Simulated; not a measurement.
# O4PrClBi2, r2SCAN: a self-consistent calculation at fixed positions

Program: an electronic-structure code (development build), plane waves with its own PAW datasets. The cell is strained, with displaced atoms. It was generated, and needn't be a real material.

## Input

Lengths are in Å, energies in eV and positions fractional. Keys for the starting density, mixing and convergence are left out.

```yaml
crystal:
  lattice:
    - [3.891222, 0.000449, 0.000942]
    - [0.000449, 3.890418, 0.001186]
    - [0.002164, 0.002725, 8.934439]
  atoms:
    - { symbol: O, position: [0.510611, 0.98551, 0.838702] }
    - { symbol: O, position: [0.005856, 0.497994, 0.850962] }
    - { symbol: O, position: [0.506338, 0.959131, 0.15701] }
    - { symbol: O, position: [0.005499, 0.485219, 0.153925] }
    - { symbol: Pr, position: [0.975583, 0.996496, 0.999638] }
    - { symbol: Cl, position: [0.019288, 0.01255, 0.49988] }
    - { symbol: Bi, position: [0.472791, 0.486377, 0.727569] }
    - { symbol: Bi, position: [0.556249, 0.513409, 0.282633] }
kpoints:
  mp_grid: { grid: [5, 5, 2], shift: [0.5, 0.5, 0.0] }
magnetization:
  spin_polarized: true
scf:
  occupations: { method: fermi_dirac }
hamiltonian:
  pseudopotentials: { kind: paw }
  xc: r2scan
basis:
  ecutwfc: 500
```

## Result

- Free energy: -35135.1262 eV per cell, -4391.8908 eV per atom (its zero depends on the PAW datasets)
- Energy extrapolated to zero smearing: -35135.1011 eV per cell
- Valence electrons: 74
- k-points at the start of the run: 26
- Spin: collinear
- Total spin moment of the cell: about 1.9 μB

Electrons near each atom are the smooth valence density's integral over a sphere (radii in Å: O 0.95, Pr 1.40, Cl 1.28, Bi 1.40). The spheres may overlap, only waves up to 11 Å⁻¹ are summed, and the values aren't ionic charges. The spin moments are the program's own, from other spheres that don't overlap.

| Atom | Electrons | Spin moment, μB |
|---|---|---|
| O 1 | 5.77 | -0.01 |
| O 2 | 5.77 | -0.01 |
| O 3 | 5.77 | -0.01 |
| O 4 | 5.76 | -0.01 |
| Pr 5 | 10.55 | 1.81 |
| Cl 6 | 6.21 | 0.00 |
| Bi 7 | 12.77 | 0.00 |
| Bi 8 | 12.78 | 0.00 |

Long-wave Fourier components of the smooth valence density, as the integral over the cell of the density times exp(-iG·r), in electrons:

| h k l | d, Å | Re | Im |
|---|---|---|---|
| 0 0 1 | 8.934 | 13.5 | 0.14 |
| 0 0 2 | 4.467 | -14.3 | 1.29 |
| 1 0 0 | 3.891 | -6.54 | 2.48 |
| 0 1 0 | 3.890 | -7.26 | 1.00 |
| 1 0 1 | 3.568 | 10.6 | 0.57 |
| 0 1 1 | 3.568 | 7.28 | 1.31 |
| 1 0 -1 | 3.567 | 1.69 | 1.91 |
| 0 1 -1 | 3.566 | 3.60 | 0.95 |
| 0 0 3 | 2.978 | -7.82 | -0.70 |
| 1 0 2 | 2.935 | 22.0 | -1.38 |
| 0 1 2 | 2.935 | 22.4 | -1.51 |
| 1 0 -2 | 2.933 | 24.9 | -0.31 |
| 0 1 -2 | 2.933 | 22.5 | 0.44 |
| 1 1 0 | 2.752 | 4.23 | -2.12 |

This state isn't known to be the ground state. An open f shell has many self-consistent states, and a run often ends in a higher one.
